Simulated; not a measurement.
# GdFO3, ωPBEh: a self-consistent calculation at fixed positions

Program: an electronic-structure code (development build), plane waves with its own PAW datasets. The cell is a known structure type with other elements put in, then strained and with its atoms displaced. It was generated, and needn't be a real material.

## Input

Lengths are in Å, energies in eV and positions fractional. Keys for the starting density, mixing and convergence are left out.

```yaml
crystal:
  lattice:
    - [3.809367, 0.119511, -0.096408]
    - [0.119511, 3.956914, -0.057694]
    - [-0.096408, -0.057694, 4.037627]
  atoms:
    - { symbol: Gd, position: [0.988937, 0.00334, 0.962651], spin: 7.0 }
    - { symbol: F, position: [0.495672, 0.503771, 0.534373] }
    - { symbol: O, position: [0.017634, 0.492441, 0.487457] }
    - { symbol: O, position: [0.510903, 0.989068, 0.493827] }
    - { symbol: O, position: [0.524877, 0.491614, 0.960577] }
kpoints:
  mp_grid: { grid: [5, 5, 5], shift: [0, 0, 0] }
magnetization:
  spin_polarized: true
scf:
  occupations: { method: fermi_dirac, width: 0.0232 }
hamiltonian:
  pseudopotentials: { kind: paw }
  xc: wpbeh
basis:
  ecutwfc: 420
```

## Result

- Free energy: -11831.3544 eV per cell, -2366.2709 eV per atom (its zero depends on the PAW datasets)
- Energy extrapolated to zero smearing: -11831.3534 eV per cell
- Valence electrons: 43
- k-points at the start of the run: 63
- Spin: collinear
- Total spin moment of the cell: about 5.8 μB

Electrons near each atom are the smooth valence density's integral over a sphere (radii in Å: Gd 1.40, F 0.96, O 0.95). The spheres may overlap, only waves up to 11 Å⁻¹ are summed, and the values aren't ionic charges. The spin moments are the program's own, from other spheres that don't overlap.

| Atom | Electrons | Spin moment, μB |
|---|---|---|
| Gd 1 | 15.29 | 6.96 |
| F 2 | 6.59 | -0.27 |
| O 3 | 5.36 | 0.37 |
| O 4 | 5.43 | -0.82 |
| O 5 | 5.43 | -0.43 |

Long-wave Fourier components of the smooth valence density, as its integral over the cell times exp(-iG·r), in electrons:

| h k l | d, Å | Re | Im |
|---|---|---|---|
| 0 0 1 | 4.033 | 1.18 | 4.85 |
| 0 1 0 | 3.950 | 1.62 | -0.28 |
| 1 0 0 | 3.801 | 1.34 | 1.28 |
| 0 1 -1 | 2.860 | 10.3 | -0.99 |
| 1 0 -1 | 2.834 | 10.8 | 1.60 |
| 1 1 0 | 2.826 | 10.6 | 0.32 |
| 0 1 1 | 2.785 | 10.2 | -0.29 |
| 1 0 1 | 2.702 | 9.75 | 1.55 |
| 1 -1 0 | 2.660 | 9.99 | 1.44 |
| 1 1 -1 | 2.376 | 14.3 | -4.38 |
| 1 1 1 | 2.257 | 13.4 | 3.72 |
| 1 -1 -1 | 2.236 | 13.0 | -5.07 |
| 1 -1 1 | 2.204 | 12.8 | 2.60 |
| 0 0 2 | 2.016 | 18.0 | 3.49 |

This state isn't known to be the ground state.
